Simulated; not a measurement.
# Y3Ag3Mg3, BLYP: a self-consistent calculation at fixed positions

Program: an electronic-structure code (development build), plane waves with its own PAW datasets. The cell matches entry 1509459 of the Crystallography Open Database, at 1.018 times its volume per atom.

## Input

Lengths are in Å, energies in eV and positions fractional. Keys for the starting density, mixing and convergence are left out.

```yaml
crystal:
  lattice:
    - [7.70796253, 0.0, 0.0]
    - [-3.85398127, 6.67529074, 0.0]
    - [0.0, 0.0, 4.16336627]
  atoms:
    - { symbol: "Y", position: [0.595, 0.0, 0.5] }
    - { symbol: "Y", position: [0.405, 0.405, 0.5] }
    - { symbol: "Y", position: [0.0, 0.595, 0.5] }
    - { symbol: Ag, position: [0.3333, 0.6667, 0.0] }
    - { symbol: Ag, position: [0.6667, 0.3333, 0.0] }
    - { symbol: Ag, position: [0.0, 0.0, 0.5] }
    - { symbol: Mg, position: [0.25, 0.0, 0.0] }
    - { symbol: Mg, position: [0.75, 0.75, 0.0] }
    - { symbol: Mg, position: [0.0, 0.25, 0.0] }
kpoints:
  mp_grid: { grid: [3, 3, 4], shift: [0.0, 0.0, 0.5] }
magnetization:
  spin_polarized: false
scf:
  occupations: { method: cold, width: 0.0539 }
  lower_state_search: "off"
hamiltonian:
  pseudopotentials: { kind: paw }
  xc: blyp
basis:
  ecutwfc: 420
```

## Result

- Free energy: -40184.2591 eV per cell, -4464.9177 eV per atom (its zero depends on the PAW datasets)
- Energy extrapolated to zero smearing: -40184.2593 eV per cell
- Valence electrons: 120
- k-points at the start of the run: 8
- Spin: not polarised

Electrons near each atom are the smooth valence density's integral over a sphere (radii in Å: Y 1.40, Ag 1.40, Mg 1.40). The spheres may overlap, only waves up to 11 Å⁻¹ are summed, and the values aren't ionic charges.

| Atom | Electrons |
|---|---|
| Y 1 | 8.79 |
| Y 2 | 8.79 |
| Y 3 | 8.79 |
| Ag 4 | 18.18 |
| Ag 5 | 18.18 |
| Ag 6 | 18.21 |
| Mg 7 | 8.99 |
| Mg 8 | 8.99 |
| Mg 9 | 8.99 |

Long-wave Fourier components of the smooth valence density, as its integral over the cell times exp(-iG·r), in electrons:

| h k l | d, Å | Re | Im |
|---|---|---|---|
| 1 -1 0 | 6.675 | 3.11 | 0.00 |
| 0 1 0 | 6.675 | 3.13 | 0.00 |
| 1 0 0 | 6.675 | 3.13 | 0.00 |
| 0 0 1 | 4.163 | 18.2 | 0.00 |
| 1 -2 0 | 3.854 | 27.7 | -2.11 |
| 2 -1 0 | 3.854 | 27.7 | 2.11 |
| 1 1 0 | 3.854 | 27.7 | -2.11 |
| 1 -1 1 | 3.533 | -16.5 | 0.00 |
| 1 -1 -1 | 3.533 | -16.5 | 0.00 |
| 0 1 1 | 3.533 | -16.5 | 0.00 |
| 0 1 -1 | 3.533 | -16.5 | 0.00 |
| 1 0 1 | 3.533 | -16.5 | 0.00 |
| 1 0 -1 | 3.533 | -16.5 | 0.00 |
| 2 -2 0 | 3.338 | 2.67 | 0.00 |

This state isn't known to be the ground state.
